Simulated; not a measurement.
# YBr6LiCs2, PBE with spin-orbit coupling: a self-consistent calculation at fixed positions

Program: an electronic-structure code (development build), plane waves with its own PAW datasets. The cell is a known structure type with other elements put in, then strained and with its atoms displaced. It was generated, and needn't be a real material.

## Input

Lengths are in Å, energies in eV and positions fractional. Keys for the starting density, mixing and convergence are left out.

```yaml
crystal:
  lattice:
    - [0.033597, 5.231786, 5.209796]
    - [5.231696, 0.021358, 5.222034]
    - [5.286786, 5.299115, -0.033732]
  atoms:
    - { symbol: "Y", position: [0.025216, 0.971313, 0.012731] }
    - { symbol: Br, position: [0.749502, 0.243782, 0.305396] }
    - { symbol: Br, position: [0.216201, 0.811016, 0.276561] }
    - { symbol: Br, position: [0.288785, 0.750136, 0.724569] }
    - { symbol: Br, position: [0.737156, 0.255289, 0.785859] }
    - { symbol: Br, position: [0.300874, 0.253285, 0.728459] }
    - { symbol: Br, position: [0.742319, 0.749183, 0.259579] }
    - { symbol: Li, position: [0.498209, 0.53712, 0.457674] }
    - { symbol: Cs, position: [0.304745, 0.251716, 0.204412] }
    - { symbol: Cs, position: [0.762276, 0.737696, 0.772441] }
kpoints:
  mp_grid: { grid: [3, 3, 3], shift: [0.5, 0.0, 0.5] }
magnetization:
  noncollinear: true
  spin_orbit: true
scf:
  occupations: { method: fermi_dirac }
hamiltonian:
  pseudopotentials: { kind: paw_fr }
  xc: pbe
basis:
  ecutwfc: 420
```

## Result

- Free energy: -32121.7927 eV per cell, -3212.1793 eV per atom (its zero depends on the PAW datasets)
- Energy extrapolated to zero smearing: -32121.7927 eV per cell
- Valence electrons: 74
- k-points at the start of the run: 14
- Spin: spinor wavefunctions, with every site's spin moment under 0.01 μB

Electrons near each atom are the smooth valence density's integral over a sphere (radii in Å: Y 1.40, Br 1.40, Li 1.40, Cs 1.40). The spheres may overlap, only waves up to 11 Å⁻¹ are summed, and the values aren't ionic charges.

| Atom | Electrons |
|---|---|
| Y 1 | 8.98 |
| Br 2 | 6.16 |
| Br 3 | 6.27 |
| Br 4 | 6.18 |
| Br 5 | 6.17 |
| Br 6 | 6.15 |
| Br 7 | 6.20 |
| Li 8 | 3.01 |
| Cs 9 | 6.72 |
| Cs 10 | 6.70 |

Long-wave Fourier components of the smooth valence density, as the integral over the cell of the density times exp(-iG·r), in electrons:

| h k l | d, Å | Re | Im |
|---|---|---|---|
| 0 0 1 | 6.114 | 5.46 | -0.92 |
| 1 1 1 | 6.062 | 2.49 | 0.00 |
| 0 1 0 | 6.030 | 7.57 | 1.49 |
| 1 0 0 | 6.011 | 1.66 | -0.40 |
| 1 0 1 | 5.254 | 8.58 | -2.35 |
| 0 1 1 | 5.242 | 8.52 | -3.38 |
| 1 1 0 | 5.233 | 9.40 | 1.54 |
| 1 1 2 | 3.743 | 10.2 | 4.65 |
| 0 1 -1 | 3.724 | 8.15 | 1.67 |
| 1 0 -1 | 3.711 | 8.52 | 0.92 |
| 1 2 1 | 3.696 | 8.05 | -1.31 |
| 2 1 1 | 3.692 | 8.48 | -3.58 |
| 1 -1 0 | 3.680 | 8.85 | -6.22 |
| 1 0 2 | 3.190 | -1.46 | -1.68 |

This state isn't known to be the ground state.
